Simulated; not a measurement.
# O4Zr2, r2SCAN: a self-consistent calculation at fixed positions

Program: an electronic-structure code (development build), plane waves with its own PAW datasets. The cell matches entry 1525705 of the Crystallography Open Database, at 1.000 times its volume per atom.

## Input

Lengths are in Å, energies in eV and positions fractional. Keys for the starting density, mixing and convergence are left out.

```yaml
crystal:
  lattice:
    - [3.5781, 0.0, 0.0]
    - [0.0, 3.5781, 0.0]
    - [0.0, 0.0, 5.1623]
  atoms:
    - { symbol: O, position: [0.0, 0.5, 0.0484] }
    - { symbol: O, position: [0.0, 0.5, 0.5484] }
    - { symbol: O, position: [0.5, 0.0, 0.4516] }
    - { symbol: O, position: [0.5, 0.0, 0.9516] }
    - { symbol: Zr, position: [0.0, 0.0, 0.0] }
    - { symbol: Zr, position: [0.5, 0.5, 0.5] }
kpoints:
  mp_grid: { grid: [5, 5, 4], shift: [0.0, 0.0, 0.0] }
magnetization:
  spin_polarized: false
scf:
  occupations: { method: fermi_dirac, width: 0.0678 }
  lower_state_search: "off"
hamiltonian:
  pseudopotentials: { kind: paw }
  xc: r2scan
basis:
  ecutwfc: 500
```

## Result

- Free energy: -10666.0948 eV per cell, -1777.6825 eV per atom (its zero depends on the PAW datasets)
- Energy extrapolated to zero smearing: -10666.0948 eV per cell
- Valence electrons: 48
- k-points at the start of the run: 18
- Spin: not polarised

Electrons near each atom are the smooth valence density's integral over a sphere (radii in Å: O 0.95, Zr 1.40). The spheres may overlap, only waves up to 11 Å⁻¹ are summed, and the values aren't ionic charges.

| Atom | Electrons |
|---|---|
| O 1 | 6.06 |
| O 2 | 6.06 |
| O 3 | 6.06 |
| O 4 | 6.06 |
| Zr 5 | 11.99 |
| Zr 6 | 11.99 |

Long-wave Fourier components of the smooth valence density, as its integral over the cell times exp(-iG·r), in electrons:

| h k l | d, Å | Re | Im |
|---|---|---|---|
| 0 1 1 | 2.941 | 11.6 | 0.00 |
| 0 1 -1 | 2.941 | 11.6 | 0.00 |
| 1 0 1 | 2.941 | 11.6 | 0.00 |
| 1 0 -1 | 2.941 | 11.6 | 0.00 |
| 0 0 2 | 2.581 | 23.9 | 0.00 |
| 1 1 0 | 2.530 | -6.77 | 0.00 |
| 1 -1 0 | 2.530 | -6.77 | 0.00 |
| 0 1 2 | 2.093 | 0.00 | 7.61 |
| 0 1 -2 | 2.093 | 0.00 | -7.61 |
| 1 0 2 | 2.093 | 0.00 | -7.61 |
| 1 0 -2 | 2.093 | 0.00 | 7.61 |
| 1 1 2 | 1.807 | -3.53 | 0.00 |
| 1 1 -2 | 1.807 | -3.53 | 0.00 |
| 1 -1 2 | 1.807 | -3.53 | 0.00 |

This state isn't known to be the ground state.
